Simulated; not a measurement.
# S6Cu3Sc3, r2SCAN: a self-consistent calculation at fixed positions

Program: an electronic-structure code (development build), plane waves with its own PAW datasets. The cell is a slab in vacuum. It was generated, and needn't be a real material.

## Input

Lengths are in Å, energies in eV and positions fractional. Keys for the starting density, mixing and convergence are left out.

```yaml
crystal:
  lattice:
    - [7.293235, 0.0, 0.0]
    - [1.033089, -3.680486, 0.0]
    - [0.0, 0.0, 23.59865101]
  atoms:
    - { symbol: S, position: [0.347169, 0.567064, 0.39486704] }
    - { symbol: S, position: [0.572243, 0.02995, 0.51190016] }
    - { symbol: S, position: [0.832764, 0.366982, 0.63980992] }
    - { symbol: S, position: [0.836457, 0.848326, 0.36447495] }
    - { symbol: S, position: [0.086653, 0.199657, 0.49020817] }
    - { symbol: S, position: [0.304216, 0.674961, 0.63229262] }
    - { symbol: Cu, position: [0.645998, 0.407406, 0.36019008] }
    - { symbol: Cu, position: [0.866216, 0.86125, 0.47419625] }
    - { symbol: Cu, position: [0.08411, 0.260234, 0.59612118] }
    - { symbol: Sc, position: [0.148572, 0.263401, 0.37742971] }
    - { symbol: Sc, position: [0.378816, 0.571745, 0.51138042] }
    - { symbol: Sc, position: [0.57469, 0.964118, 0.63173921] }
kpoints:
  mp_grid: { grid: [3, 5, 1], shift: [0.5, 0.5, 0.0] }
magnetization:
  spin_polarized: false
scf:
  occupations: { method: fermi_dirac, width: 0.0597 }
  lower_state_search: "off"
hamiltonian:
  pseudopotentials: { kind: paw }
  xc: r2scan
efield:
  axis: 3
  dipole_correction: true
  amplitude: 0.203
basis:
  ecutwfc: 500
```

## Result

- Free energy: -31762.8053 eV per cell, -2646.9004 eV per atom (its zero depends on the PAW datasets)
- Energy extrapolated to zero smearing: -31762.8053 eV per cell
- Valence electrons: 126
- k-points at the start of the run: 8
- Spin: not polarised

Electrons near each atom are the smooth valence density's integral over a sphere (radii in Å: S 1.32, Cu 1.40, Sc 1.40). The spheres may overlap, only waves up to 11 Å⁻¹ are summed, and the values aren't ionic charges.

| Atom | Electrons |
|---|---|
| S 1 | 5.63 |
| S 2 | 5.61 |
| S 3 | 5.49 |
| S 4 | 5.37 |
| S 5 | 5.39 |
| S 6 | 5.32 |
| Cu 7 | 18.53 |
| Cu 8 | 18.43 |
| Cu 9 | 18.61 |
| Sc 10 | 9.64 |
| Sc 11 | 9.64 |
| Sc 12 | 9.33 |

Long-wave Fourier components of the smooth valence density, as its integral over the cell times exp(-iG·r), in electrons:

| h k l | d, Å | Re | Im |
|---|---|---|---|
| 0 0 1 | 23.599 | -100 | -4.74 |
| 0 0 2 | 11.799 | 41.0 | 5.11 |
| 0 0 3 | 7.866 | 14.0 | -0.66 |
| 1 0 0 | 7.022 | 7.32 | 8.21 |
| 1 0 1 | 6.730 | 2.10 | 0.11 |
| 1 0 -1 | 6.730 | -19.6 | -9.19 |
| 1 0 2 | 6.034 | -4.59 | -8.93 |
| 1 0 -2 | 6.034 | 26.8 | 3.80 |
| 0 0 4 | 5.900 | -33.9 | -4.39 |
| 1 0 3 | 5.238 | 2.82 | 8.88 |
| 1 0 -3 | 5.238 | -23.2 | 1.44 |
| 0 0 5 | 4.720 | 15.4 | 4.18 |
| 1 0 4 | 4.517 | -3.19 | 3.60 |
| 1 0 -4 | 4.517 | 10.3 | -1.52 |

This state isn't known to be the ground state.
